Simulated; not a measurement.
# Cd4P6Cl2, r2SCAN: a self-consistent calculation at fixed positions

Program: an electronic-structure code (development build), plane waves with its own PAW datasets. The cell is a known structure type with other elements put in, at an estimated volume, with no exact symmetry. It was generated, and needn't be a real material.

## Input

Lengths are in Å, energies in eV and positions fractional. Keys for the starting density, mixing and convergence are left out.

```yaml
crystal:
  lattice:
    - [4.02341001, 4.52381354, -0.00548212]
    - [4.00664866, -4.50894507, 0.04260493]
    - [1.39175874, 0.04235709, -7.43188044]
  atoms:
    - { symbol: Cd, position: [0.147127, 0.839211, 0.014106] }
    - { symbol: Cd, position: [0.857055, 0.211153, 0.485939] }
    - { symbol: Cd, position: [0.645659, 0.37468, 0.897897] }
    - { symbol: Cd, position: [0.357354, 0.617144, 0.408433] }
    - { symbol: P, position: [0.172017, 0.103575, 0.694146] }
    - { symbol: P, position: [0.065628, 0.176883, 0.196518] }
    - { symbol: P, position: [0.018433, 0.464595, 0.950685] }
    - { symbol: P, position: [0.44659, 0.001215, 0.437515] }
    - { symbol: P, position: [0.40752, 0.303575, 0.210839] }
    - { symbol: P, position: [0.308719, 0.366727, 0.739492] }
    - { symbol: Cl, position: [0.60588, 0.884956, 0.998318] }
    - { symbol: Cl, position: [0.917102, 0.589283, 0.506242] }
kpoints:
  mp_grid: { grid: [3, 3, 3], shift: [0.0, 0.0, 0.5] }
magnetization:
  spin_polarized: false
scf:
  occupations: { method: fermi_dirac, width: 0.0607 }
  lower_state_search: "off"
hamiltonian:
  pseudopotentials: { kind: paw }
  xc: r2scan
basis:
  ecutwfc: 500
```

## Result

- Free energy: -39796.5768 eV per cell, -3316.3814 eV per atom (its zero depends on the PAW datasets)
- Energy extrapolated to zero smearing: -39796.5768 eV per cell
- Valence electrons: 124
- k-points at the start of the run: 14
- Spin: not polarised

Electrons near each atom are the smooth valence density's integral over a sphere (radii in Å: Cd 1.40, P 1.39, Cl 1.28). The spheres may overlap, only waves up to 11 Å⁻¹ are summed, and the values aren't ionic charges.

| Atom | Electrons |
|---|---|
| Cd 1 | 18.74 |
| Cd 2 | 18.89 |
| Cd 3 | 18.86 |
| Cd 4 | 18.83 |
| P 5 | 5.06 |
| P 6 | 4.68 |
| P 7 | 4.58 |
| P 8 | 4.41 |
| P 9 | 4.68 |
| P 10 | 5.19 |
| Cl 11 | 6.19 |
| Cl 12 | 6.31 |

Long-wave Fourier components of the smooth valence density, as its integral over the cell times exp(-iG·r), in electrons:

| h k l | d, Å | Re | Im |
|---|---|---|---|
| 0 0 1 | 7.438 | 0.12 | -2.14 |
| 1 0 0 | 5.951 | 1.21 | -5.80 |
| 0 1 0 | 5.941 | -11.4 | -8.85 |
| 1 0 1 | 5.007 | -15.6 | -2.84 |
| 0 1 1 | 4.962 | 19.5 | 6.67 |
| 1 -1 0 | 4.516 | -17.4 | -1.69 |
| 0 1 -1 | 4.377 | -3.66 | 13.9 |
| 1 0 -1 | 4.354 | 9.54 | -3.14 |
| 1 1 0 | 3.950 | 43.6 | -6.18 |
| 1 -1 1 | 3.879 | 21.5 | -39.6 |
| 1 -1 -1 | 3.842 | -12.5 | -42.5 |
| 1 1 1 | 3.781 | 2.63 | 1.69 |
| 0 0 2 | 3.719 | 44.4 | 26.6 |
| 1 0 2 | 3.377 | 5.25 | -10.5 |

This state isn't known to be the ground state.
